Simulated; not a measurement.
# Ce4S2N6C2, PBE: a self-consistent calculation at fixed positions

Program: an electronic-structure code (development build), plane waves with its own PAW datasets. The cell is a known structure type with other elements put in, then strained and with its atoms displaced. It was generated, and needn't be a real material.

## Input

Lengths are in Å, energies in eV and positions fractional. Keys for the starting density, mixing and convergence are left out.

```yaml
crystal:
  lattice:
    - [6.506598, 4.646372, 0.000189]
    - [6.512572, -4.654737, 0.0201]
    - [-0.005993, 0.008235, -3.873409]
  atoms:
    - { symbol: Ce, position: [0.363235, 0.353258, 0.986805] }
    - { symbol: Ce, position: [0.636146, 0.638568, 0.993987] }
    - { symbol: Ce, position: [0.212331, 0.785217, 0.510336] }
    - { symbol: Ce, position: [0.797259, 0.213857, 0.484542] }
    - { symbol: S, position: [0.129041, 0.118546, 0.994955] }
    - { symbol: S, position: [0.875829, 0.889937, 0.013245] }
    - { symbol: "N", position: [0.342654, 0.660279, 0.999946] }
    - { symbol: "N", position: [0.650144, 0.334572, 0.010291] }
    - { symbol: "N", position: [0.503092, 0.148452, 0.502936] }
    - { symbol: "N", position: [0.507745, 0.845384, 0.505288] }
    - { symbol: "N", position: [0.146094, 0.496551, 0.510917] }
    - { symbol: "N", position: [0.854877, 0.499685, 0.498282] }
    - { symbol: C, position: [0.497509, 0.990568, 0.490593] }
    - { symbol: C, position: [0.997826, 0.497592, 0.505403] }
kpoints:
  mp_grid: { grid: [3, 3, 5], shift: [0.5, 0.0, 0.5] }
magnetization:
  spin_polarized: false
scf:
  occupations: { method: fermi_dirac }
  lower_state_search: "off"
hamiltonian:
  pseudopotentials: { kind: paw }
  xc: pbe
basis:
  ecutwfc: 420
```

## Result

- Free energy: -30927.8351 eV per cell, -2209.1311 eV per atom (its zero depends on the PAW datasets)
- Energy extrapolated to zero smearing: -30927.5143 eV per cell
- Valence electrons: 98
- k-points at the start of the run: 23
- Spin: not polarised

Electrons near each atom are the smooth valence density's integral over a sphere (radii in Å: Ce 1.40, S 1.32, N 1.02, C 1.06). The spheres may overlap, only waves up to 11 Å⁻¹ are summed, and the values aren't ionic charges.

| Atom | Electrons |
|---|---|
| Ce 1 | 9.37 |
| Ce 2 | 9.37 |
| Ce 3 | 9.37 |
| Ce 4 | 9.35 |
| S 5 | 5.24 |
| S 6 | 5.22 |
| N 7 | 4.90 |
| N 8 | 4.90 |
| N 9 | 5.26 |
| N 10 | 5.57 |
| N 11 | 5.47 |
| N 12 | 5.59 |
| C 13 | 5.38 |
| C 14 | 5.74 |

Long-wave Fourier components of the smooth valence density, as its integral over the cell times exp(-iG·r), in electrons:

| h k l | d, Å | Re | Im |
|---|---|---|---|
| 0 1 0 | 7.573 | -8.91 | -0.48 |
| 1 0 0 | 7.564 | -9.43 | -0.13 |
| 1 1 0 | 6.510 | 7.41 | -0.53 |
| 1 -1 0 | 4.651 | -9.09 | 0.62 |
| 1 2 0 | 3.935 | 12.9 | 0.61 |
| 2 1 0 | 3.931 | 11.8 | 0.00 |
| 0 0 1 | 3.873 | -5.56 | 0.49 |
| 0 2 0 | 3.786 | -6.38 | 0.06 |
| 2 0 0 | 3.782 | -4.62 | 0.12 |
| 0 1 -1 | 3.456 | -4.71 | 0.32 |
| 1 0 1 | 3.450 | -5.42 | -0.67 |
| 1 0 -1 | 3.445 | -9.01 | 0.00 |
| 0 1 1 | 3.441 | -6.07 | -1.28 |
| 1 1 -1 | 3.333 | 9.34 | 1.49 |

This state isn't known to be the ground state.
